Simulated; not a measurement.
# RbHg4P3, B3LYP: a self-consistent calculation at fixed positions

Program: an electronic-structure code (development build), plane waves with its own PAW datasets. The cell is a known structure type with other elements put in, at an estimated volume. It was generated, and needn't be a real material.

## Input

Lengths are in Å, energies in eV and positions fractional. Keys for the starting density, mixing and convergence are left out.

```yaml
crystal:
  lattice:
    - [4.450645, 0.0, 0.0]
    - [0.0, 4.450645, 0.0]
    - [0.0, 0.0, 11.039721]
  atoms:
    - { symbol: Rb, position: [0.0, 0.0, 0.5] }
    - { symbol: Hg, position: [0.0, 0.5, 0.15773] }
    - { symbol: Hg, position: [0.5, 0.0, 0.15773] }
    - { symbol: Hg, position: [0.0, 0.5, 0.84227] }
    - { symbol: Hg, position: [0.5, 0.0, 0.84227] }
    - { symbol: P, position: [0.5, 0.5, 0.28642] }
    - { symbol: P, position: [0.5, 0.5, 0.71358] }
    - { symbol: P, position: [0.0, 0.0, 0.0] }
kpoints:
  mp_grid: { grid: [3, 3, 1], shift: [0, 0, 0] }
magnetization:
  spin_polarized: false
scf:
  occupations: { method: fermi_dirac }
hamiltonian:
  pseudopotentials: { kind: paw }
  xc: b3lyp
basis:
  ecutwfc: 420
```

## Result

The hybrid ran on the mesh above. Its free energy and density were then corrected to a 4×4×2 mesh, by adding the change that a BLYP run showed between the two meshes.

- Free energy: -60870.9650 eV per cell, -7608.8706 eV per atom (its zero depends on the PAW datasets)
- Valence electrons: 104
- k-points at the start of the run: 3
- Spin: not polarised

Electrons near each atom are the smooth valence density's integral over a sphere (radii in Å: Rb 1.40, Hg 1.40, P 1.39). The spheres may overlap, only waves up to 11 Å⁻¹ are summed, and the values aren't ionic charges.

| Atom | Electrons |
|---|---|
| Rb 1 | 7.43 |
| Hg 2 | 18.60 |
| Hg 3 | 18.60 |
| Hg 4 | 18.60 |
| Hg 5 | 18.60 |
| P 6 | 4.40 |
| P 7 | 4.40 |
| P 8 | 4.41 |

Long-wave Fourier components of the smooth valence density, as its integral over the cell times exp(-iG·r), in electrons:

| h k l | d, Å | Re | Im |
|---|---|---|---|
| 0 0 1 | 11.040 | 36.4 | 0.00 |
| 0 0 2 | 5.520 | -23.7 | 0.00 |
| 0 1 0 | 4.451 | 2.65 | 0.00 |
| 1 0 0 | 4.451 | 2.65 | 0.00 |
| 0 1 1 | 4.128 | -1.25 | 0.00 |
| 0 1 -1 | 4.128 | -1.25 | 0.00 |
| 1 0 1 | 4.128 | -1.25 | 0.00 |
| 1 0 -1 | 4.128 | -1.25 | 0.00 |
| 0 0 3 | 3.680 | -56.1 | 0.00 |
| 0 1 2 | 3.465 | 11.4 | 0.00 |
| 0 1 -2 | 3.465 | 11.4 | 0.00 |
| 1 0 2 | 3.465 | 11.4 | 0.00 |
| 1 0 -2 | 3.465 | 11.4 | 0.00 |
| 1 1 0 | 3.147 | -41.5 | 0.00 |

This state isn't known to be the ground state.
